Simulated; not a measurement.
# Tl4Ca2O8, PBE: a self-consistent calculation at fixed positions

Program: an electronic-structure code (development build), plane waves with its own PAW datasets. The cell is disordered. It was generated, and needn't be a real material.

## Input

Lengths are in Å, energies in eV and positions fractional. Keys for the starting density, mixing and convergence are left out.

```yaml
crystal:
  lattice:
    - [5.833498, 0.884825, -0.584943]
    - [0.06033, 5.146644, 0.431151]
    - [-0.492564, -0.269438, 6.445782]
  atoms:
    - { symbol: Tl, position: [0.999672, 0.142737, 0.68616] }
    - { symbol: Tl, position: [0.58413, 0.201344, 0.844284] }
    - { symbol: Tl, position: [0.64609, 0.567895, 0.390703] }
    - { symbol: Tl, position: [0.901358, 0.658175, 0.780588] }
    - { symbol: Ca, position: [0.277249, 0.965116, 0.11637] }
    - { symbol: Ca, position: [0.159116, 0.486887, 0.38578] }
    - { symbol: O, position: [0.58276, 0.948148, 0.559428] }
    - { symbol: O, position: [0.806843, 0.800541, 0.162395] }
    - { symbol: O, position: [0.55522, 0.767312, 0.895566] }
    - { symbol: O, position: [0.977642, 0.949896, 0.372941] }
    - { symbol: O, position: [0.747876, 0.504615, 0.046018] }
    - { symbol: O, position: [0.318923, 0.611335, 0.781234] }
    - { symbol: O, position: [0.844285, 0.242689, 0.232761] }
    - { symbol: O, position: [0.303543, 0.875316, 0.586804] }
kpoints:
  mp_grid: { grid: [3, 4, 3], shift: [0.0, 0.0, 0.0] }
magnetization:
  spin_polarized: false
scf:
  occupations: { method: fermi_dirac }
  lower_state_search: "off"
hamiltonian:
  pseudopotentials: { kind: paw }
  xc: pbe
basis:
  ecutwfc: 420
```

## Result

- Free energy: -53924.1365 eV per cell, -3851.7240 eV per atom (its zero depends on the PAW datasets)
- Energy extrapolated to zero smearing: -53924.0310 eV per cell
- Valence electrons: 120
- k-points at the start of the run: 19
- Spin: not polarised

Electrons near each atom are the smooth valence density's integral over a sphere (radii in Å: Tl 1.40, Ca 1.40, O 0.95). The spheres may overlap, only waves up to 11 Å⁻¹ are summed, and the values aren't ionic charges.

| Atom | Electrons |
|---|---|
| Tl 1 | 11.58 |
| Tl 2 | 11.42 |
| Tl 3 | 11.53 |
| Tl 4 | 11.56 |
| Ca 5 | 8.44 |
| Ca 6 | 8.56 |
| O 7 | 5.51 |
| O 8 | 5.48 |
| O 9 | 5.52 |
| O 10 | 5.51 |
| O 11 | 5.57 |
| O 12 | 5.45 |
| O 13 | 5.53 |
| O 14 | 5.43 |

Long-wave Fourier components of the smooth valence density, as its integral over the cell times exp(-iG·r), in electrons:

| h k l | d, Å | Re | Im |
|---|---|---|---|
| 0 0 1 | 6.350 | -4.22 | 9.93 |
| 1 0 0 | 5.756 | 2.93 | 15.8 |
| 0 1 0 | 5.093 | 1.51 | 12.1 |
| 1 0 -1 | 4.730 | -9.59 | 11.2 |
| 1 1 0 | 4.163 | 1.95 | -13.4 |
| 0 1 1 | 4.116 | 0.62 | 3.45 |
| 1 0 1 | 3.914 | -4.05 | 2.12 |
| 0 1 -1 | 3.844 | -1.02 | -4.98 |
| 1 1 -1 | 3.615 | 3.49 | 2.06 |
| 1 -1 0 | 3.540 | -0.80 | -3.26 |
| 1 1 1 | 3.362 | -9.81 | -1.97 |
| 1 -1 -1 | 3.333 | -0.77 | -4.56 |
| 0 0 2 | 3.175 | -12.1 | 7.78 |
| 1 0 -2 | 3.031 | -7.94 | 3.68 |

This state isn't known to be the ground state.
